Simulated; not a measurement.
# F6PdLi2, a composed functional: a self-consistent calculation at fixed positions

Program: an electronic-structure code (development build), plane waves with its own PAW datasets. The cell is a known structure type with other elements put in, at an estimated volume. It was generated, and needn't be a real material.

## Input

Lengths are in Å, energies in eV and positions fractional. Keys for the starting density, mixing and convergence are left out.

```yaml
crystal:
  lattice:
    - [5.009973, 0.0, 0.0]
    - [-2.504986, 4.338766, 0.0]
    - [0.0, 0.0, 4.089827]
  atoms:
    - { symbol: F, position: [0.15, 0.85, 0.24] }
    - { symbol: F, position: [0.15, 0.3, 0.24] }
    - { symbol: F, position: [0.7, 0.85, 0.24] }
    - { symbol: F, position: [0.85, 0.15, 0.76] }
    - { symbol: F, position: [0.3, 0.15, 0.76] }
    - { symbol: F, position: [0.85, 0.7, 0.76] }
    - { symbol: Pd, position: [0.0, 0.0, 0.0] }
    - { symbol: Li, position: [0.6667, 0.3333, 0.7] }
    - { symbol: Li, position: [0.3333, 0.6667, 0.3] }
kpoints:
  mp_grid: { grid: [3, 3, 3], shift: [0, 0, 0] }
magnetization:
  spin_polarized: false
scf:
  occupations: { method: fermi_dirac, width: 0.0204 }
hamiltonian:
  pseudopotentials: { kind: paw }
  xc: { exchange: pbe, correlation: pbe, exx: { coeff: 0.309 } }
basis:
  ecutwfc: 420
```

## Result

The hybrid ran on the mesh above. Its free energy and density were then corrected to a 4×4×5 mesh, by adding the change that a PBE run showed between the two meshes.

- Free energy: -12225.8161 eV per cell, -1358.4240 eV per atom (its zero depends on the PAW datasets)
- Valence electrons: 66
- k-points at the start of the run: 10
- Spin: not polarised

Electrons near each atom are the smooth valence density's integral over a sphere (radii in Å: F 0.96, Pd 1.40, Li 1.40). The spheres may overlap, only waves up to 11 Å⁻¹ are summed, and the values aren't ionic charges.

| Atom | Electrons |
|---|---|
| F 1 | 7.10 |
| F 2 | 7.10 |
| F 3 | 7.10 |
| F 4 | 7.10 |
| F 5 | 7.10 |
| F 6 | 7.10 |
| Pd 7 | 23.53 |
| Li 8 | 6.47 |
| Li 9 | 6.47 |

Long-wave Fourier components of the smooth valence density, as its integral over the cell times exp(-iG·r), in electrons:

| h k l | d, Å | Re | Im |
|---|---|---|---|
| 0 1 0 | 4.339 | 22.7 | 0.00 |
| 1 0 0 | 4.339 | 22.7 | 0.00 |
| 1 -1 0 | 4.339 | 22.7 | 0.00 |
| 0 0 1 | 4.090 | 14.6 | 0.00 |
| 0 1 1 | 2.976 | 22.9 | 0.00 |
| 0 1 -1 | 2.976 | 1.83 | 0.00 |
| 1 0 1 | 2.976 | 1.83 | 0.00 |
| 1 0 -1 | 2.976 | 22.9 | 0.00 |
| 1 -1 1 | 2.976 | 22.9 | 0.00 |
| 1 -1 -1 | 2.976 | 1.84 | 0.00 |
| 1 1 0 | 2.505 | 3.99 | 0.00 |
| 1 -2 0 | 2.505 | 3.99 | 0.00 |
| 2 -1 0 | 2.505 | 3.99 | 0.00 |
| 0 2 0 | 2.169 | -5.89 | 0.00 |

This state isn't known to be the ground state.
